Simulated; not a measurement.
# O8Mo2Tl2, PBE: a self-consistent calculation at fixed positions

Program: an electronic-structure code (development build), plane waves with its own PAW datasets. The cell is a known structure type with other elements put in, at an estimated volume. It was generated, and needn't be a real material.

## Input

Lengths are in Å, energies in eV and positions fractional. Keys for the starting density, mixing and convergence are left out.

```yaml
crystal:
  lattice:
    - [5.132688, 0.0, 0.0]
    - [-0.235168, 5.274165, 0.0]
    - [-0.995741, 0.070273, 6.27514]
  atoms:
    - { symbol: O, position: [0.7872, 0.5738, 0.3783] }
    - { symbol: O, position: [0.2128, 0.4262, 0.6217] }
    - { symbol: Mo, position: [0.03598, 0.25649, 0.32487] }
    - { symbol: Mo, position: [0.96402, 0.74351, 0.67513] }
    - { symbol: O, position: [0.2202, 0.953, 0.4055] }
    - { symbol: O, position: [0.7798, 0.047, 0.5945] }
    - { symbol: Tl, position: [0.48962, 0.24404, 0.84441] }
    - { symbol: Tl, position: [0.51038, 0.75596, 0.15559] }
    - { symbol: O, position: [0.2496, 0.4282, 0.1465] }
    - { symbol: O, position: [0.7504, 0.5718, 0.8535] }
    - { symbol: O, position: [0.7348, 0.1009, 0.1212] }
    - { symbol: O, position: [0.2652, 0.8991, 0.8788] }
kpoints:
  mp_grid: { grid: [4, 4, 3], shift: [0.0, 0.5, 0.5] }
magnetization:
  spin_polarized: false
scf:
  occupations: { method: fermi_dirac }
  lower_state_search: "off"
hamiltonian:
  pseudopotentials: { kind: paw }
  xc: pbe
basis:
  ecutwfc: 420
```

## Result

- Free energy: -37334.2670 eV per cell, -3111.1889 eV per atom (its zero depends on the PAW datasets)
- Energy extrapolated to zero smearing: -37334.1839 eV per cell
- Valence electrons: 102
- k-points at the start of the run: 24
- Spin: not polarised

Electrons near each atom are the smooth valence density's integral over a sphere (radii in Å: O 0.95, Mo 1.40, Tl 1.40). The spheres may overlap, only waves up to 11 Å⁻¹ are summed, and the values aren't ionic charges.

| Atom | Electrons |
|---|---|
| O 1 | 5.62 |
| O 2 | 5.62 |
| Mo 3 | 12.83 |
| Mo 4 | 12.83 |
| O 5 | 5.57 |
| O 6 | 5.57 |
| Tl 7 | 11.45 |
| Tl 8 | 11.45 |
| O 9 | 5.65 |
| O 10 | 5.65 |
| O 11 | 5.67 |
| O 12 | 5.67 |

Long-wave Fourier components of the smooth valence density, as its integral over the cell times exp(-iG·r), in electrons:

| h k l | d, Å | Re | Im |
|---|---|---|---|
| 0 0 1 | 6.275 | -1.05 | 0.00 |
| 0 1 0 | 5.274 | -0.47 | 0.00 |
| 1 0 0 | 5.065 | 4.67 | 0.00 |
| 1 0 -1 | 4.281 | -20.1 | 0.00 |
| 0 1 1 | 4.060 | -5.64 | 0.00 |
| 0 1 -1 | 4.015 | 4.93 | 0.00 |
| 1 -1 0 | 3.733 | 2.70 | 0.00 |
| 1 0 1 | 3.671 | -23.3 | 0.00 |
| 1 1 0 | 3.578 | -7.31 | 0.00 |
| 1 -1 -1 | 3.397 | -31.4 | 0.00 |
| 1 1 -1 | 3.256 | 26.3 | 0.00 |
| 0 0 2 | 3.138 | -12.8 | 0.00 |
| 1 -1 1 | 3.048 | 21.1 | 0.00 |
| 1 1 1 | 2.979 | -18.8 | 0.00 |

This state isn't known to be the ground state.
